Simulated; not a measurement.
# Li6P2, PBE: a self-consistent calculation at fixed positions

Program: an electronic-structure code (development build), plane waves with its own PAW datasets. The cell is a slab in vacuum. It was generated, and needn't be a real material.

## Input

Lengths are in Å, energies in eV and positions fractional. Keys for the starting density, mixing and convergence are left out.

```yaml
crystal:
  lattice:
    - [7.526098, 0.0, 0.0]
    - [-0.092935, -4.275703, 0.0]
    - [0.0, 0.0, 12.294902]
  atoms:
    - { symbol: Li, position: [0.256525, 0.762012, 0.144269] }
    - { symbol: Li, position: [0.780695, 0.733316, 0.131738] }
    - { symbol: Li, position: [0.571467, 0.262436, 0.241811] }
    - { symbol: Li, position: [0.099506, 0.228865, 0.05068] }
    - { symbol: Li, position: [0.914421, 0.242512, 0.235798] }
    - { symbol: Li, position: [0.415895, 0.290974, 0.029109] }
    - { symbol: P, position: [0.251328, 0.214812, 0.221948] }
    - { symbol: P, position: [0.718642, 0.253178, 0.054847] }
kpoints:
  mp_grid: { grid: [3, 4, 1], shift: [0.0, 0.0, 0.0] }
magnetization:
  spin_polarized: false
scf:
  occupations: { method: fermi_dirac }
  lower_state_search: "off"
hamiltonian:
  pseudopotentials: { kind: paw }
  xc: pbe
basis:
  ecutwfc: 420
```

## Result

- Free energy: -2740.0198 eV per cell, -342.5025 eV per atom (its zero depends on the PAW datasets)
- Energy extrapolated to zero smearing: -2740.0003 eV per cell
- Valence electrons: 28
- k-points at the start of the run: 7
- Spin: not polarised

Electrons near each atom are the smooth valence density's integral over a sphere (radii in Å: Li 1.40, P 1.39). The spheres may overlap, only waves up to 11 Å⁻¹ are summed, and the values aren't ionic charges.

| Atom | Electrons |
|---|---|
| Li 1 | 2.96 |
| Li 2 | 2.84 |
| Li 3 | 2.68 |
| Li 4 | 2.68 |
| Li 5 | 2.63 |
| Li 6 | 2.73 |
| P 7 | 4.41 |
| P 8 | 4.34 |

Long-wave Fourier components of the smooth valence density, as its integral over the cell times exp(-iG·r), in electrons:

| h k l | d, Å | Re | Im |
|---|---|---|---|
| 0 0 1 | 12.295 | 15.0 | -17.9 |
| 1 0 0 | 7.524 | -0.76 | -0.50 |
| 1 0 1 | 6.418 | -2.17 | 1.05 |
| 1 0 -1 | 6.418 | 0.86 | 1.20 |
| 0 0 2 | 6.147 | -2.18 | -12.5 |
| 1 0 2 | 4.761 | -0.64 | 1.93 |
| 1 0 -2 | 4.761 | -0.89 | 2.68 |
| 0 1 0 | 4.276 | 0.28 | -10.6 |
| 0 0 3 | 4.098 | -2.00 | -1.15 |
| 0 1 1 | 4.038 | -6.30 | -5.55 |
| 0 1 -1 | 4.038 | 5.83 | -4.50 |
| 2 0 0 | 3.762 | -5.39 | -0.08 |
| 1 -1 0 | 3.753 | 1.03 | -1.96 |
| 1 1 0 | 3.683 | 0.59 | 0.01 |

This state isn't known to be the ground state.
